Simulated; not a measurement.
# Ni4ZrZnAlLiSi, PBE: a self-consistent calculation at fixed positions

Program: an electronic-structure code (development build), plane waves with its own PAW datasets. The cell is a stack of two films. It was generated, and needn't be a real material.

## Input

Lengths are in Å, energies in eV and positions fractional. Keys for the starting density, mixing and convergence are left out.

```yaml
crystal:
  lattice:
    - [4.463131, -0.011747, -0.009589]
    - [2.241738, -3.866779, -0.008672]
    - [-0.016788, 0.007839, 7.799871]
  atoms:
    - { symbol: Ni, position: [0.815535, 0.91235, 0.461858] }
    - { symbol: Ni, position: [0.282763, 0.89394, 0.44021] }
    - { symbol: Ni, position: [0.768527, 0.432488, 0.477229] }
    - { symbol: Ni, position: [0.631196, 0.732978, 0.184522] }
    - { symbol: Zr, position: [0.980439, 0.022426, 0.106206] }
    - { symbol: Zn, position: [0.285164, 0.389069, 0.235858] }
    - { symbol: Al, position: [0.654287, 0.093192, 0.713199] }
    - { symbol: Li, position: [0.340586, 0.736023, 0.867374] }
    - { symbol: Si, position: [0.012884, 0.379323, 0.804031] }
kpoints:
  mp_grid: { grid: [5, 5, 3], shift: [0.0, 0.5, 0.0] }
magnetization:
  spin_polarized: false
scf:
  occupations: { method: fermi_dirac }
  lower_state_search: "off"
hamiltonian:
  pseudopotentials: { kind: paw }
  xc: pbe
basis:
  ecutwfc: 420
```

## Result

- Free energy: -32238.1473 eV per cell, -3582.0164 eV per atom (its zero depends on the PAW datasets)
- Energy extrapolated to zero smearing: -32238.0481 eV per cell
- Valence electrons: 106
- k-points at the start of the run: 38
- Spin: not polarised

Electrons near each atom are the smooth valence density's integral over a sphere (radii in Å: Ni 1.38, Zr 1.40, Zn 1.40, Al 1.40, Li 1.40, Si 1.40). The spheres may overlap, only waves up to 11 Å⁻¹ are summed, and the values aren't ionic charges.

| Atom | Electrons |
|---|---|
| Ni 1 | 18.31 |
| Ni 2 | 18.14 |
| Ni 3 | 18.00 |
| Ni 4 | 17.85 |
| Zr 5 | 10.14 |
| Zn 6 | 11.44 |
| Al 7 | 2.32 |
| Li 8 | 3.04 |
| Si 9 | 3.18 |

Long-wave Fourier components of the smooth valence density, as its integral over the cell times exp(-iG·r), in electrons:

| h k l | d, Å | Re | Im |
|---|---|---|---|
| 0 0 1 | 7.800 | -31.1 | -38.9 |
| 0 0 2 | 3.900 | 18.4 | 4.07 |
| 1 1 0 | 3.873 | 2.88 | -17.0 |
| 0 1 0 | 3.861 | 8.93 | 19.0 |
| 1 0 0 | 3.855 | -0.05 | 15.7 |
| 1 1 -1 | 3.475 | -1.82 | 0.51 |
| 0 1 -1 | 3.463 | -17.1 | -2.57 |
| 1 1 1 | 3.462 | -11.0 | 13.1 |
| 1 0 -1 | 3.460 | -5.61 | -17.7 |
| 0 1 1 | 3.457 | 4.90 | -5.76 |
| 1 0 1 | 3.452 | -1.33 | -4.77 |
| 1 1 -2 | 2.755 | 16.5 | -16.3 |
| 0 1 -2 | 2.747 | 15.0 | -1.92 |
| 1 0 -2 | 2.745 | 5.16 | 12.7 |

This state isn't known to be the ground state.
